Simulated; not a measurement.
# V2O4, PBE +U: a self-consistent calculation at fixed positions

Program: an electronic-structure code (development build), plane waves with its own PAW datasets. The cell is a known structure type with other elements put in, at an estimated volume. It was generated, and needn't be a real material.

## Input

Lengths are in Å, energies in eV and positions fractional. Keys for the starting density, mixing and convergence are left out.

```yaml
crystal:
  lattice:
    - [4.65967274, 0.0, 0.0]
    - [0.0, 4.65967274, 0.0]
    - [0.0, 0.0, 3.06304369]
  atoms:
    - { symbol: V, position: [0.0, 0.0, 0.0], spin: 2.0 }
    - { symbol: V, position: [0.5, 0.5, 0.5], spin: 2.0 }
    - { symbol: O, position: [0.304, 0.304, 0.0] }
    - { symbol: O, position: [0.696, 0.696, 0.0] }
    - { symbol: O, position: [0.804, 0.196, 0.5] }
    - { symbol: O, position: [0.196, 0.804, 0.5] }
kpoints:
  mp_grid: { grid: [4, 4, 6], shift: [0.0, 0.0, 0.5] }
magnetization:
  spin_polarized: true
scf:
  occupations: { method: fermi_dirac, width: 0.0671 }
hamiltonian:
  pseudopotentials: { kind: paw }
  xc: pbe
  hubbard:
    sites: [{ species: V, l: d, u_eff: 4.76 }]
    projectors: all-electron-ortho-atomic
basis:
  ecutwfc: 420
```

## Result

- Free energy: -8090.3697 eV per cell, -1348.3949 eV per atom (its zero depends on the PAW datasets)
- Energy extrapolated to zero smearing: -8090.3696 eV per cell
- Valence electrons: 50
- k-points at the start of the run: 18
- Spin: collinear
- Total spin moment of the cell: about 2.0 μB

Electrons near each atom are the smooth valence density's integral over a sphere (radii in Å: V 1.40, O 0.95). The spheres may overlap, only waves up to 11 Å⁻¹ are summed, and the values aren't ionic charges. The spin moments are the program's own, from other spheres that don't overlap.

| Atom | Electrons | Spin moment, μB |
|---|---|---|
| V 1 | 12.59 | 0.96 |
| V 2 | 12.59 | 0.96 |
| O 3 | 5.70 | -0.09 |
| O 4 | 5.70 | -0.09 |
| O 5 | 5.70 | -0.09 |
| O 6 | 5.70 | -0.09 |

Long-wave Fourier components of the smooth valence density, as its integral over the cell times exp(-iG·r), in electrons:

| h k l | d, Å | Re | Im |
|---|---|---|---|
| 1 1 0 | 3.295 | 19.2 | 0.00 |
| 1 -1 0 | 3.295 | 19.2 | 0.00 |
| 0 1 1 | 2.560 | 8.98 | 0.00 |
| 0 1 -1 | 2.560 | 8.98 | 0.00 |
| 1 0 1 | 2.560 | 8.98 | 0.00 |
| 1 0 -1 | 2.560 | 8.98 | 0.00 |
| 0 2 0 | 2.330 | 1.98 | 0.00 |
| 2 0 0 | 2.330 | 1.98 | 0.00 |
| 1 1 1 | 2.243 | -12.4 | 0.00 |
| 1 1 -1 | 2.243 | -12.4 | 0.00 |
| 1 -1 1 | 2.243 | 12.4 | 0.00 |
| 1 -1 -1 | 2.243 | 12.4 | 0.00 |
| 1 2 0 | 2.084 | 7.74 | 0.00 |
| 1 -2 0 | 2.084 | -7.74 | 0.00 |

This state isn't known to be the ground state.
